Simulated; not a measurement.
# Tb2Ga4Rh4, PBE +U: a self-consistent calculation at fixed positions

Program: an electronic-structure code (development build), plane waves with its own PAW datasets. The cell is a known structure type with other elements put in, at an estimated volume. It was generated, and needn't be a real material.

## Input

Lengths are in Å, energies in eV and positions fractional. Keys for the starting density, mixing and convergence are left out.

```yaml
crystal:
  lattice:
    - [0.0, 4.01525228, 0.0]
    - [4.01525228, 0.0, 0.0]
    - [4.01525228, 4.01525228, -10.19101011]
  atoms:
    - { symbol: Tb, position: [0.0, 0.0, 0.0] }
    - { symbol: Tb, position: [0.0, 0.0, 0.5] }
    - { symbol: Ga, position: [0.3725, 0.3725, 0.1275] }
    - { symbol: Ga, position: [0.3725, 0.3725, 0.6275] }
    - { symbol: Ga, position: [0.6275, 0.6275, 0.3725] }
    - { symbol: Ga, position: [0.6275, 0.6275, 0.8725] }
    - { symbol: Rh, position: [0.75, 0.25, 0.25] }
    - { symbol: Rh, position: [0.75, 0.25, 0.75] }
    - { symbol: Rh, position: [0.25, 0.75, 0.25] }
    - { symbol: Rh, position: [0.25, 0.75, 0.75] }
kpoints:
  mp_grid: { grid: [5, 5, 2], shift: [0.0, 0.0, 0.0] }
magnetization:
  spin_polarized: true
scf:
  occupations: { method: fermi_dirac }
hamiltonian:
  pseudopotentials: { kind: paw }
  xc: pbe
  hubbard:
    projectors: all-electron-ortho-atomic
    sites:
      - { species: Rh, l: d, u_eff: 2.81 }
      - { species: Tb, l: f, u_eff: 5.2 }
basis:
  ecutwfc: 420
```

## Result

- Free energy: -60629.9394 eV per cell, -6062.9939 eV per atom (its zero depends on the PAW datasets)
- Energy extrapolated to zero smearing: -60629.8688 eV per cell
- Valence electrons: 158
- k-points at the start of the run: 26 (the crystal's symmetry wasn't imposed)
- Spin: collinear
- Total spin moment of the cell: about 12.6 μB

Electrons near each atom are the smooth valence density's integral over a sphere (radii in Å: Tb 1.40, Ga 1.40, Rh 1.40). The spheres may overlap, only waves up to 11 Å⁻¹ are summed, and the values aren't ionic charges. The spin moments are the program's own, from other spheres that don't overlap.

| Atom | Electrons | Spin moment, μB |
|---|---|---|
| Tb 1 | 16.66 | 6.11 |
| Tb 2 | 16.66 | 6.11 |
| Ga 3 | 12.75 | 0.00 |
| Ga 4 | 12.75 | 0.00 |
| Ga 5 | 12.75 | 0.00 |
| Ga 6 | 12.75 | 0.00 |
| Rh 7 | 16.69 | -0.02 |
| Rh 8 | 16.69 | -0.01 |
| Rh 9 | 16.69 | -0.01 |
| Rh 10 | 16.69 | -0.02 |

Long-wave Fourier components of the smooth valence density, as its integral over the cell times exp(-iG·r), in electrons:

| h k l | d, Å | Re | Im |
|---|---|---|---|
| 0 0 2 | 5.096 | -28.3 | 0.00 |
| 0 1 0 | 3.736 | -1.58 | 0.00 |
| 0 1 2 | 3.736 | -1.58 | 0.00 |
| 1 0 0 | 3.736 | -1.58 | 0.00 |
| 1 0 2 | 3.736 | -1.58 | 0.00 |
| 1 1 2 | 2.839 | 16.1 | 0.00 |
| 1 -1 0 | 2.839 | 16.1 | 0.00 |
| 0 1 4 | 2.593 | 44.8 | 0.00 |
| 0 1 -2 | 2.593 | 44.8 | 0.00 |
| 1 0 4 | 2.593 | 44.8 | 0.00 |
| 1 0 -2 | 2.593 | 44.8 | 0.00 |
| 0 0 4 | 2.548 | 23.5 | 0.00 |
| 1 1 0 | 2.480 | 54.0 | 0.00 |
| 1 1 4 | 2.480 | 54.0 | 0.00 |

This state isn't known to be the ground state. An open f shell has many self-consistent states, and a run often ends in a higher one.
